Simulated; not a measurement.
# Zn16O16, PBEsol +U: a self-consistent calculation at fixed positions

Program: an electronic-structure code (development build), plane waves with its own PAW datasets. The cell is a crystal's, with a point defect. It was generated, and needn't be a real material.

## Input

Lengths are in Å, energies in eV and positions fractional. Keys for the starting density, mixing and convergence are left out.

```yaml
crystal:
  lattice:
    - [6.45551633, 0.0, 0.0]
    - [-3.22775816, 5.59064113, 0.0]
    - [0.0, 0.0, 10.42565887]
  atoms:
    - { symbol: Zn, position: [0.166666667, 0.833333333, 0.0] }
    - { symbol: Zn, position: [0.166666667, 0.833333333, 0.5] }
    - { symbol: Zn, position: [0.18708751, 0.343543755, 0.003706383] }
    - { symbol: Zn, position: [0.166666667, 0.333333333, 0.5] }
    - { symbol: Zn, position: [0.656456245, 0.81291249, 0.003706383] }
    - { symbol: Zn, position: [0.666666667, 0.833333333, 0.5] }
    - { symbol: Zn, position: [0.656456245, 0.343543755, 0.003706383] }
    - { symbol: Zn, position: [0.666666667, 0.333333333, 0.5] }
    - { symbol: Zn, position: [0.333333333, 0.666666667, 0.25] }
    - { symbol: Zn, position: [0.333333333, 0.666666667, 0.75] }
    - { symbol: Zn, position: [0.333333333, 0.166666667, 0.25] }
    - { symbol: Zn, position: [0.333333333, 0.166666667, 0.75] }
    - { symbol: Zn, position: [0.833333333, 0.666666667, 0.25] }
    - { symbol: Zn, position: [0.833333333, 0.666666667, 0.75] }
    - { symbol: Zn, position: [0.833333333, 0.166666667, 0.25] }
    - { symbol: Zn, position: [0.833333333, 0.166666667, 0.738439311] }
    - { symbol: O, position: [0.166666667, 0.833333333, 0.1895] }
    - { symbol: O, position: [0.166666667, 0.833333333, 0.6895] }
    - { symbol: O, position: [0.166666667, 0.333333333, 0.1895] }
    - { symbol: O, position: [0.166666667, 0.333333333, 0.6895] }
    - { symbol: O, position: [0.666666667, 0.833333333, 0.1895] }
    - { symbol: O, position: [0.666666667, 0.833333333, 0.6895] }
    - { symbol: O, position: [0.666666667, 0.333333333, 0.1895] }
    - { symbol: O, position: [0.666666667, 0.333333333, 0.6895] }
    - { symbol: O, position: [0.333333333, 0.666666667, 0.4395] }
    - { symbol: O, position: [0.333333333, 0.666666667, 0.9395] }
    - { symbol: O, position: [0.333333333, 0.166666667, 0.4395] }
    - { symbol: O, position: [0.333333333, 0.166666667, 0.9395] }
    - { symbol: O, position: [0.833333333, 0.666666667, 0.4395] }
    - { symbol: O, position: [0.833333333, 0.666666667, 0.9395] }
    - { symbol: O, position: [0.833333333, 0.166666667, 0.4395] }
    - { symbol: O, position: [0.833333333, 0.166666667, 0.9395], spin: 1.0 }
kpoints:
  mp_grid: { grid: [3, 3, 2], shift: [0.0, 0.0, 0.5] }
magnetization:
  spin_polarized: true
scf:
  occupations: { method: fermi_dirac, width: 0.0142 }
hamiltonian:
  pseudopotentials: { kind: paw }
  xc: pbesol
  hubbard:
    projectors: all-electron-ortho-atomic
    sites: [{ species: O, l: p, u_eff: 7.09 }]
basis:
  ecutwfc: 420
total_charge: 1
```

## Result

- Free energy: -61450.3162 eV per cell, -1920.3224 eV per atom (its zero depends on the PAW datasets)
- Energy extrapolated to zero smearing: -61450.3162 eV per cell
- Valence electrons: 287
- k-points at the start of the run: 4
- Spin: collinear

Electrons near each atom are the smooth valence density's integral over a sphere (radii in Å: Zn 1.40, O 0.95). The spheres may overlap, only waves up to 11 Å⁻¹ are summed, and the values aren't ionic charges. The spin moments are the program's own, from other spheres that don't overlap.

| Atom | Electrons | Spin moment, μB |
|---|---|---|
| Zn 1 | 11.82 | 0.00 |
| Zn 2 | 11.83 | 0.00 |
| Zn 3 | 11.85 | 0.02 |
| Zn 4 | 11.83 | 0.00 |
| Zn 5 | 11.85 | 0.02 |
| Zn 6 | 11.83 | 0.00 |
| Zn 7 | 11.85 | 0.02 |
| Zn 8 | 11.83 | 0.00 |
| Zn 9 | 11.84 | 0.00 |
| Zn 10 | 11.83 | 0.00 |
| Zn 11 | 11.84 | 0.00 |
| Zn 12 | 11.83 | 0.00 |
| Zn 13 | 11.84 | 0.00 |
| Zn 14 | 11.83 | 0.00 |
| Zn 15 | 11.82 | 0.00 |
| Zn 16 | 11.80 | 0.06 |
| O 17 | 5.79 | 0.00 |
| O 18 | 5.79 | 0.00 |
| O 19 | 5.79 | 0.01 |
| O 20 | 5.79 | 0.02 |
| O 21 | 5.79 | 0.01 |
| O 22 | 5.79 | 0.02 |
| O 23 | 5.79 | 0.01 |
| O 24 | 5.79 | 0.02 |
| O 25 | 5.79 | 0.00 |
| O 26 | 5.80 | 0.00 |
| O 27 | 5.79 | 0.00 |
| O 28 | 5.80 | 0.00 |
| O 29 | 5.79 | 0.00 |
| O 30 | 5.80 | 0.00 |
| O 31 | 5.79 | 0.00 |
| O 32 | 5.53 | 0.68 |

Long-wave Fourier components of the smooth valence density, as its integral over the cell times exp(-iG·r), in electrons:

| h k l | d, Å | Re | Im |
|---|---|---|---|
| 0 0 1 | 10.426 | -1.03 | -0.92 |
| 0 1 0 | 5.591 | -2.43 | 1.56 |
| 1 0 0 | 5.591 | -2.43 | -1.56 |
| 1 -1 0 | 5.591 | 2.43 | -1.56 |
| 0 0 2 | 5.213 | -0.04 | -3.01 |
| 0 1 1 | 4.927 | -3.01 | 2.18 |
| 0 1 -1 | 4.927 | -2.43 | 1.97 |
| 1 0 1 | 4.927 | -2.43 | -1.97 |
| 1 0 -1 | 4.927 | -3.01 | -2.18 |
| 1 -1 1 | 4.927 | 3.01 | -2.18 |
| 1 -1 -1 | 4.927 | 2.43 | -1.97 |
| 0 1 2 | 3.813 | -3.66 | 0.74 |
| 0 1 -2 | 3.813 | -0.51 | 1.62 |
| 1 0 2 | 3.813 | -0.51 | -1.62 |

This state isn't known to be the ground state.
